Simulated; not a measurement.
# ReBi2, a composed functional: a self-consistent calculation at fixed positions

Program: an electronic-structure code (development build), plane waves with its own PAW datasets. The cell is a known structure type with other elements put in, at an estimated volume. It was generated, and needn't be a real material.

## Input

Lengths are in Å, energies in eV and positions fractional. Keys for the starting density, mixing and convergence are left out.

```yaml
crystal:
  lattice:
    - [0.0, 3.40309085, 3.40309085]
    - [3.40309085, 0.0, 3.40309085]
    - [3.40309085, 3.40309085, 0.0]
  atoms:
    - { symbol: Re, position: [0.0, 0.0, 0.0], spin: 2.0 }
    - { symbol: Bi, position: [0.25, 0.25, 0.25] }
    - { symbol: Bi, position: [0.75, 0.75, 0.75] }
kpoints:
  mp_grid: { grid: [5, 5, 5], shift: [0, 0, 0] }
magnetization:
  spin_polarized: true
scf:
  occupations: { method: fermi_dirac }
hamiltonian:
  pseudopotentials: { kind: paw }
  xc:
    exchange: pbe
    correlation: pbe
    exx: { coeff: 0.498, omega: 0.16 }
basis:
  ecutwfc: 420
```

## Result

- Free energy: -35676.2743 eV per cell, -11892.0914 eV per atom (its zero depends on the PAW datasets)
- Energy extrapolated to zero smearing: -35676.2622 eV per cell
- Valence electrons: 45
- k-points at the start of the run: 10
- Spin: collinear
- Total spin moment of the cell: about 2.3 μB

Electrons near each atom are the smooth valence density's integral over a sphere (radii in Å: Re 1.40, Bi 1.40). The spheres may overlap, only waves up to 11 Å⁻¹ are summed, and the values aren't ionic charges. The spin moments are the program's own, from other spheres that don't overlap.

| Atom | Electrons | Spin moment, μB |
|---|---|---|
| Re 1 | 13.40 | 2.15 |
| Bi 2 | 12.91 | -0.09 |
| Bi 3 | 12.91 | -0.09 |

Long-wave Fourier components of the smooth valence density, as its integral over the cell times exp(-iG·r), in electrons:

| h k l | d, Å | Re | Im |
|---|---|---|---|
| 0 0 1 | 3.930 | 10.4 | 0.00 |
| 0 1 0 | 3.930 | 10.4 | 0.00 |
| 1 0 0 | 3.930 | 10.4 | 0.00 |
| 1 1 1 | 3.930 | 10.4 | 0.00 |
| 0 1 1 | 3.403 | -8.65 | 0.00 |
| 1 0 1 | 3.403 | -8.65 | 0.00 |
| 1 1 0 | 3.403 | -8.65 | 0.00 |
| 0 1 -1 | 2.406 | 18.1 | 0.00 |
| 1 0 -1 | 2.406 | 18.1 | 0.00 |
| 1 1 2 | 2.406 | 18.1 | 0.00 |
| 1 2 1 | 2.406 | 18.1 | 0.00 |
| 1 -1 0 | 2.406 | 18.1 | 0.00 |
| 2 1 1 | 2.406 | 18.1 | 0.00 |
| 0 1 2 | 2.052 | 4.64 | 0.00 |

This state isn't known to be the ground state.
